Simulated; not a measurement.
# Zr4Ru8, r2SCAN: a self-consistent calculation at fixed positions

Program: an electronic-structure code (development build), plane waves with its own PAW datasets. The cell is strained, with displaced atoms. It was generated, and needn't be a real material.

## Input

Lengths are in Å, energies in eV and positions fractional. Keys for the starting density, mixing and convergence are left out.

```yaml
crystal:
  lattice:
    - [5.293512, -0.066428, -0.050331]
    - [-2.704284, 4.486564, 0.03713]
    - [-0.083303, 0.022866, 8.812402]
  atoms:
    - { symbol: Zr, position: [0.312535, 0.667713, 0.053914] }
    - { symbol: Zr, position: [0.673619, 0.341904, 0.560556] }
    - { symbol: Zr, position: [0.324416, 0.670904, 0.428907] }
    - { symbol: Zr, position: [0.659056, 0.324066, 0.947183] }
    - { symbol: Ru, position: [0.84554, 0.671572, 0.247174] }
    - { symbol: Ru, position: [0.173426, 0.827657, 0.744036] }
    - { symbol: Ru, position: [0.344607, 0.176953, 0.241082] }
    - { symbol: Ru, position: [0.177394, 0.344316, 0.752914] }
    - { symbol: Ru, position: [0.827981, 0.16898, 0.249454] }
    - { symbol: Ru, position: [0.665491, 0.823031, 0.740098] }
    - { symbol: Ru, position: [0.987966, 0.993483, 0.989039] }
    - { symbol: Ru, position: [0.998138, 0.99719, 0.51062] }
kpoints:
  mp_grid: { grid: [4, 4, 2], shift: [0.0, 0.0, 0.5] }
magnetization:
  spin_polarized: false
scf:
  occupations: { method: fermi_dirac, width: 0.0489 }
  lower_state_search: "off"
hamiltonian:
  pseudopotentials: { kind: paw }
  xc: r2scan
basis:
  ecutwfc: 500
```

## Result

- Free energy: -63909.5566 eV per cell, -5325.7964 eV per atom (its zero depends on the PAW datasets)
- Energy extrapolated to zero smearing: -63909.4924 eV per cell
- Valence electrons: 176
- k-points at the start of the run: 16
- Spin: not polarised

Electrons near each atom are the smooth valence density's integral over a sphere (radii in Å: Zr 1.40, Ru 1.40). The spheres may overlap, only waves up to 11 Å⁻¹ are summed, and the values aren't ionic charges.

| Atom | Electrons |
|---|---|
| Zr 1 | 9.92 |
| Zr 2 | 9.90 |
| Zr 3 | 9.89 |
| Zr 4 | 9.92 |
| Ru 5 | 15.29 |
| Ru 6 | 15.32 |
| Ru 7 | 15.26 |
| Ru 8 | 15.34 |
| Ru 9 | 15.25 |
| Ru 10 | 15.36 |
| Ru 11 | 15.25 |
| Ru 12 | 15.26 |

Long-wave Fourier components of the smooth valence density, as the integral over the cell of the density times exp(-iG·r), in electrons:

| h k l | d, Å | Re | Im |
|---|---|---|---|
| 0 0 1 | 8.811 | 0.57 | 1.28 |
| 1 -1 0 | 4.601 | 18.2 | -1.16 |
| 1 0 0 | 4.499 | 20.8 | -0.19 |
| 0 1 0 | 4.452 | 18.9 | 1.66 |
| 0 0 2 | 4.406 | -25.7 | -3.26 |
| 1 -1 -1 | 4.110 | 11.6 | -3.62 |
| 1 -1 1 | 4.047 | -12.3 | 2.93 |
| 1 0 -1 | 4.029 | -11.7 | -1.24 |
| 1 0 1 | 3.985 | 11.0 | -0.29 |
| 0 1 1 | 3.982 | -12.1 | -1.19 |
| 0 1 -1 | 3.966 | 11.9 | -2.25 |
| 1 -1 -2 | 3.212 | 3.84 | 0.48 |
| 1 0 -2 | 3.169 | 1.49 | 1.37 |
| 1 -1 2 | 3.152 | -1.25 | -1.41 |

This state isn't known to be the ground state.
